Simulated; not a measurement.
# O3Fe2Sr, PBEsol with spin-orbit coupling: a self-consistent calculation at fixed positions

Program: an electronic-structure code (development build), plane waves with its own PAW datasets. The cell is a known structure type with other elements put in, at an estimated volume. It was generated, and needn't be a real material.

## Input

Lengths are in Å, energies in eV and positions fractional. Keys for the starting density, mixing and convergence are left out.

```yaml
crystal:
  lattice:
    - [3.91142027, 0.0, 0.0]
    - [1.95570963, -5.75221365, 0.0]
    - [0.0, 0.0, -3.47493815]
  atoms:
    - { symbol: O, position: [0.5, 0.0, 0.0] }
    - { symbol: Fe, position: [0.3342, 0.3316, 0.0], spin: 4, spin_axis: [0.9599, -0.02438, 0.27927] }
    - { symbol: Fe, position: [0.6658, 0.6684, 0.0], spin: 4, spin_axis: [0.9599, -0.02438, 0.27927] }
    - { symbol: O, position: [0.1699, 0.6602, 0.0] }
    - { symbol: O, position: [0.8301, 0.3398, 0.0] }
    - { symbol: Sr, position: [0.0, 0.0, 0.5] }
kpoints:
  mp_grid: { grid: [5, 3, 5], shift: [0.5, 0.5, 0.5] }
magnetization:
  noncollinear: true
  spin_orbit: true
scf:
  occupations: { method: fermi_dirac }
hamiltonian:
  pseudopotentials: { kind: paw_fr }
  xc: pbesol
basis:
  ecutwfc: 420
```

## Result

- Free energy: -14075.4140 eV per cell, -2345.9023 eV per atom (its zero depends on the PAW datasets)
- Energy extrapolated to zero smearing: -14075.3397 eV per cell
- Valence electrons: 60
- k-points at the start of the run: 38
- Spin: spinor wavefunctions
- Total spin moment of the cell: about (0.1, -6.0, 0.0) μB

Electrons near each atom are the smooth valence density's integral over a sphere (radii in Å: O 0.95, Fe 1.40, Sr 1.40). The spheres may overlap, only waves up to 11 Å⁻¹ are summed, and the values aren't ionic charges. The spin moments are the program's own, under a smooth weight round each atom that overlaps its neighbours', so an atom can show some of a neighbour's spin and they needn't add up to the total.

| Atom | Electrons | Spin moment (x, y, z), μB |
|---|---|---|
| O 1 | 5.70 | 0.01, -0.41, 0.00 |
| Fe 2 | 16.23 | 0.04, -2.68, 0.00 |
| Fe 3 | 16.23 | 0.04, -2.68, 0.00 |
| O 4 | 5.71 | 0.01, -0.54, 0.00 |
| O 5 | 5.71 | 0.01, -0.54, 0.00 |
| Sr 6 | 8.16 | 0.00, 0.01, 0.00 |

Long-wave Fourier components of the smooth valence density, as its integral over the cell times exp(-iG·r), in electrons:

| h k l | d, Å | Re | Im |
|---|---|---|---|
| 0 1 0 | 5.752 | -6.67 | 0.00 |
| 1 0 0 | 3.703 | -7.08 | 0.00 |
| 1 1 0 | 3.703 | -7.08 | 0.00 |
| 0 0 1 | 3.475 | 33.3 | 0.00 |
| 0 1 1 | 2.974 | -15.8 | 0.00 |
| 0 1 -1 | 2.974 | -15.8 | 0.00 |
| 0 2 0 | 2.876 | -6.47 | 0.00 |
| 1 -1 0 | 2.738 | 13.1 | 0.00 |
| 1 2 0 | 2.738 | 13.1 | 0.00 |
| 1 0 1 | 2.534 | -14.1 | 0.00 |
| 1 0 -1 | 2.534 | -14.1 | 0.00 |
| 1 1 1 | 2.534 | -14.1 | 0.00 |
| 1 1 -1 | 2.534 | -14.1 | 0.00 |
| 0 2 1 | 2.216 | -12.0 | 0.00 |

This state isn't known to be the ground state.
